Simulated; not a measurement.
# N2Mg4F2, r2SCAN: a self-consistent calculation at fixed positions

Program: an electronic-structure code (development build), plane waves with its own PAW datasets. The cell is strained, with displaced atoms. It was generated, and needn't be a real material.

## Input

Lengths are in Å, energies in eV and positions fractional. Keys for the starting density, mixing and convergence are left out.

```yaml
crystal:
  lattice:
    - [0.014706, 4.283207, 0.014537]
    - [4.238634, 0.014706, 0.00457]
    - [2.121188, 2.131519, -5.102249]
  atoms:
    - { symbol: "N", position: [0.502658, 0.487609, 0.007986] }
    - { symbol: "N", position: [0.242204, 0.725416, 0.51058] }
    - { symbol: Mg, position: [0.18075, 0.170459, 0.653573] }
    - { symbol: Mg, position: [0.908359, 0.400016, 0.195018] }
    - { symbol: Mg, position: [0.58504, 0.092316, 0.827626] }
    - { symbol: Mg, position: [0.83896, 0.836632, 0.325598] }
    - { symbol: F, position: [0.983571, 0.989453, 0.003096] }
    - { symbol: F, position: [0.749555, 0.257969, 0.487224] }
kpoints:
  mp_grid: { grid: [5, 5, 4], shift: [0.5, 0.5, 0.0] }
magnetization:
  spin_polarized: false
scf:
  occupations: { method: fermi_dirac, width: 0.0455 }
  lower_state_search: "off"
hamiltonian:
  pseudopotentials: { kind: paw }
  xc: r2scan
basis:
  ecutwfc: 500
```

## Result

- Free energy: -10089.9152 eV per cell, -1261.2394 eV per atom (its zero depends on the PAW datasets)
- Energy extrapolated to zero smearing: -10089.9145 eV per cell
- Valence electrons: 64
- k-points at the start of the run: 51
- Spin: not polarised

Electrons near each atom are the smooth valence density's integral over a sphere (radii in Å: N 1.02, Mg 1.40, F 0.96). The spheres may overlap, only waves up to 11 Å⁻¹ are summed, and the values aren't ionic charges.

| Atom | Electrons |
|---|---|
| N 1 | 4.63 |
| N 2 | 4.66 |
| Mg 3 | 9.71 |
| Mg 4 | 11.21 |
| Mg 5 | 9.80 |
| Mg 6 | 10.23 |
| F 7 | 6.92 |
| F 8 | 7.04 |

Long-wave Fourier components of the smooth valence density, as its integral over the cell times exp(-iG·r), in electrons:

| h k l | d, Å | Re | Im |
|---|---|---|---|
| 0 0 1 | 5.112 | -1.80 | -1.64 |
| 1 0 0 | 3.960 | 9.14 | 10.2 |
| 1 0 1 | 3.941 | 9.76 | -9.65 |
| 0 1 0 | 3.918 | 8.69 | -10.7 |
| 0 1 1 | 3.913 | 9.83 | 10.3 |
| 1 1 1 | 3.023 | -0.05 | 0.30 |
| 1 -1 0 | 3.002 | -0.02 | -0.56 |
| 1 0 -1 | 2.676 | -13.3 | 13.5 |
| 0 1 -1 | 2.659 | -8.67 | -9.81 |
| 1 0 2 | 2.658 | -14.0 | -11.3 |
| 0 1 2 | 2.653 | -9.16 | 9.90 |
| 1 1 0 | 2.609 | 3.79 | 1.75 |
| 1 1 2 | 2.595 | 3.94 | 1.56 |
| 1 -1 -1 | 2.593 | 3.08 | 0.22 |

This state isn't known to be the ground state.
